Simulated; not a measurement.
# InPrAg2, PBE: a self-consistent calculation at fixed positions

Program: an electronic-structure code (development build), plane waves with its own PAW datasets. The cell is strained, with displaced atoms. It was generated, and needn't be a real material.

## Input

Lengths are in Å, energies in eV and positions fractional. Keys for the starting density, mixing and convergence are left out.

```yaml
crystal:
  lattice:
    - [-0.013606, 3.610541, 3.585588]
    - [3.530479, 0.013325, 3.558657]
    - [3.531636, 3.584768, 0.012168]
  atoms:
    - { symbol: In, position: [0.977554, 0.989904, 0.015174] }
    - { symbol: Pr, position: [0.47127, 0.51017, 0.486971] }
    - { symbol: Ag, position: [0.258554, 0.231337, 0.281284] }
    - { symbol: Ag, position: [0.773836, 0.74782, 0.774583] }
kpoints:
  mp_grid: { grid: [4, 5, 5], shift: [0.5, 0.5, 0.5] }
magnetization:
  spin_polarized: false
scf:
  occupations: { method: fermi_dirac }
  lower_state_search: "off"
hamiltonian:
  pseudopotentials: { kind: paw }
  xc: pbe
basis:
  ecutwfc: 420
```

## Result

- Free energy: -27713.9701 eV per cell, -6928.4925 eV per atom (its zero depends on the PAW datasets)
- Energy extrapolated to zero smearing: -27713.7273 eV per cell
- Valence electrons: 64
- k-points at the start of the run: 50
- Spin: not polarised

Electrons near each atom are the smooth valence density's integral over a sphere (radii in Å: In 1.40, Pr 1.40, Ag 1.40). The spheres may overlap, only waves up to 11 Å⁻¹ are summed, and the values aren't ionic charges.

| Atom | Electrons |
|---|---|
| In 1 | 11.45 |
| Pr 2 | 10.46 |
| Ag 3 | 18.11 |
| Ag 4 | 18.12 |

Long-wave Fourier components of the smooth valence density, as its integral over the cell times exp(-iG·r), in electrons:

| h k l | d, Å | Re | Im |
|---|---|---|---|
| 1 0 0 | 4.142 | 3.00 | -0.26 |
| 1 1 1 | 4.120 | -0.69 | -0.06 |
| 0 0 1 | 4.102 | 0.90 | -1.46 |
| 0 1 0 | 4.100 | 3.09 | 1.22 |
| 1 0 1 | 3.591 | -11.8 | 9.99 |
| 1 1 0 | 3.566 | -12.7 | 3.59 |
| 0 1 1 | 3.538 | -12.4 | 2.94 |
| 2 1 1 | 2.544 | 30.9 | -3.59 |
| 1 -1 0 | 2.525 | 31.9 | -2.14 |
| 1 0 -1 | 2.517 | 31.9 | 3.48 |
| 0 1 -1 | 2.517 | 31.4 | 5.58 |
| 1 1 2 | 2.516 | 30.4 | -6.97 |
| 1 2 1 | 2.506 | 31.5 | -1.51 |
| 2 0 1 | 2.170 | 1.14 | 0.16 |

This state isn't known to be the ground state.
